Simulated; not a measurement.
# Ru2Si2La, PBEsol: a self-consistent calculation at fixed positions

Program: an electronic-structure code (development build), plane waves with its own PAW datasets. The cell is a known structure type with other elements put in, then strained and with its atoms displaced. It was generated, and needn't be a real material.

## Input

Lengths are in Å, energies in eV and positions fractional. Keys for the starting density, mixing and convergence are left out.

```yaml
crystal:
  lattice:
    - [-0.192268, 4.190993, 0.029961]
    - [4.083224, -0.192268, -0.086166]
    - [2.048694, 1.963473, -4.998091]
  atoms:
    - { symbol: Ru, position: [0.769448, 0.269675, 0.448002] }
    - { symbol: Ru, position: [0.276269, 0.766199, 0.48262] }
    - { symbol: Si, position: [0.368926, 0.320936, 0.261819] }
    - { symbol: Si, position: [0.596165, 0.592217, 0.754797] }
    - { symbol: La, position: [0.93668, 0.023573, 0.98783] }
kpoints:
  mp_grid: { grid: [5, 5, 4], shift: [0.5, 0.5, 0.0] }
magnetization:
  spin_polarized: false
scf:
  occupations: { method: fermi_dirac }
  lower_state_search: "off"
hamiltonian:
  pseudopotentials: { kind: paw }
  xc: pbesol
basis:
  ecutwfc: 420
```

## Result

- Free energy: -19039.9961 eV per cell, -3807.9992 eV per atom (its zero depends on the PAW datasets)
- Energy extrapolated to zero smearing: -19039.9425 eV per cell
- Valence electrons: 51
- k-points at the start of the run: 51
- Spin: not polarised

Electrons near each atom are the smooth valence density's integral over a sphere (radii in Å: Ru 1.40, Si 1.40, La 1.40). The spheres may overlap, only waves up to 11 Å⁻¹ are summed, and the values aren't ionic charges.

| Atom | Electrons |
|---|---|
| Ru 1 | 15.48 |
| Ru 2 | 15.58 |
| Si 3 | 4.48 |
| Si 4 | 3.71 |
| La 5 | 8.35 |

Long-wave Fourier components of the smooth valence density, as its integral over the cell times exp(-iG·r), in electrons:

| h k l | d, Å | Re | Im |
|---|---|---|---|
| 0 0 1 | 4.966 | -18.4 | -5.16 |
| 1 0 0 | 3.866 | 2.01 | 2.01 |
| 1 0 1 | 3.835 | 5.80 | 2.76 |
| 0 1 1 | 3.819 | 0.74 | -1.27 |
| 0 1 0 | 3.711 | 3.01 | -1.43 |
| 1 -1 0 | 3.059 | -13.9 | 2.35 |
| 1 1 1 | 2.788 | -12.9 | 2.44 |
| 1 -1 -1 | 2.651 | 19.5 | -2.78 |
| 0 1 2 | 2.621 | 7.31 | 1.31 |
| 1 0 -1 | 2.609 | 2.46 | 1.62 |
| 1 0 2 | 2.580 | -0.20 | 0.43 |
| 1 -1 1 | 2.560 | 18.0 | 4.77 |
| 0 1 -1 | 2.518 | 5.34 | -0.94 |
| 0 0 2 | 2.483 | 15.4 | 7.03 |

This state isn't known to be the ground state.
